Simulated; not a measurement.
# Fe4Ni4, r2SCANh: a self-consistent calculation at fixed positions

Program: an electronic-structure code (development build), plane waves with its own PAW datasets. The cell is strained, with displaced atoms. It was generated, and needn't be a real material.

## Input

Lengths are in Å, energies in eV and positions fractional. Keys for the starting density, mixing and convergence are left out.

```yaml
crystal:
  lattice:
    - [5.093138, 2.554417, 0.025741]
    - [0.013615, 5.081606, 0.00621]
    - [0.016005, 0.004391, 3.60737]
  atoms:
    - { symbol: Fe, position: [0.011334, 0.00386, 0.955024] }
    - { symbol: Fe, position: [0.991886, 0.490751, 0.967867] }
    - { symbol: Fe, position: [0.506952, 0.262818, 0.018534] }
    - { symbol: Fe, position: [0.492695, 0.752066, 0.040797] }
    - { symbol: Ni, position: [0.244171, 0.111761, 0.520557] }
    - { symbol: Ni, position: [0.245983, 0.639379, 0.483077] }
    - { symbol: Ni, position: [0.752061, 0.401407, 0.553714] }
    - { symbol: Ni, position: [0.739386, 0.873702, 0.503147] }
kpoints:
  mp_grid: { grid: [2, 3, 3], shift: [0, 0, 0] }
magnetization:
  spin_polarized: false
scf:
  occupations: { method: gaussian, width: 0.0851 }
hamiltonian:
  pseudopotentials: { kind: paw }
  xc: r2scanh
basis:
  ecutwfc: 500
```

## Result

The hybrid ran on the mesh above. Its free energy and density were then corrected to a 4×4×5 mesh, by adding the change that an r2SCAN run showed between the two meshes.

- Free energy: -41306.3743 eV per cell, -5163.2968 eV per atom (its zero depends on the PAW datasets)
- Valence electrons: 136
- k-points at the start of the run: 10
- Spin: not polarised

Electrons near each atom are the smooth valence density's integral over a sphere (radii in Å: Fe 1.40, Ni 1.38). The spheres may overlap, only waves up to 11 Å⁻¹ are summed, and the values aren't ionic charges.

| Atom | Electrons |
|---|---|
| Fe 1 | 15.93 |
| Fe 2 | 15.92 |
| Fe 3 | 15.75 |
| Fe 4 | 15.96 |
| Ni 5 | 17.95 |
| Ni 6 | 17.88 |
| Ni 7 | 18.01 |
| Ni 8 | 17.83 |

Long-wave Fourier components of the smooth valence density, as its integral over the cell times exp(-iG·r), in electrons:

| h k l | d, Å | Re | Im |
|---|---|---|---|
| 1 0 0 | 5.086 | 0.11 | -0.34 |
| 1 1 0 | 4.556 | 1.31 | -7.58 |
| 0 1 0 | 4.536 | -0.74 | 2.94 |
| 0 0 1 | 3.607 | -8.96 | 6.92 |
| 1 0 1 | 2.955 | -4.78 | 10.1 |
| 1 0 -1 | 2.930 | 4.05 | -9.30 |
| 1 1 1 | 2.837 | 7.39 | 2.07 |
| 2 1 0 | 2.828 | -1.44 | -8.65 |
| 0 1 -1 | 2.826 | -7.95 | -4.72 |
| 0 1 1 | 2.821 | 4.62 | -5.21 |
| 1 1 -1 | 2.820 | -2.08 | 0.47 |
| 1 -1 0 | 2.814 | -0.74 | -2.79 |
| 2 0 0 | 2.543 | -8.86 | -3.25 |
| 1 2 0 | 2.541 | -8.02 | 1.19 |

This state isn't known to be the ground state.
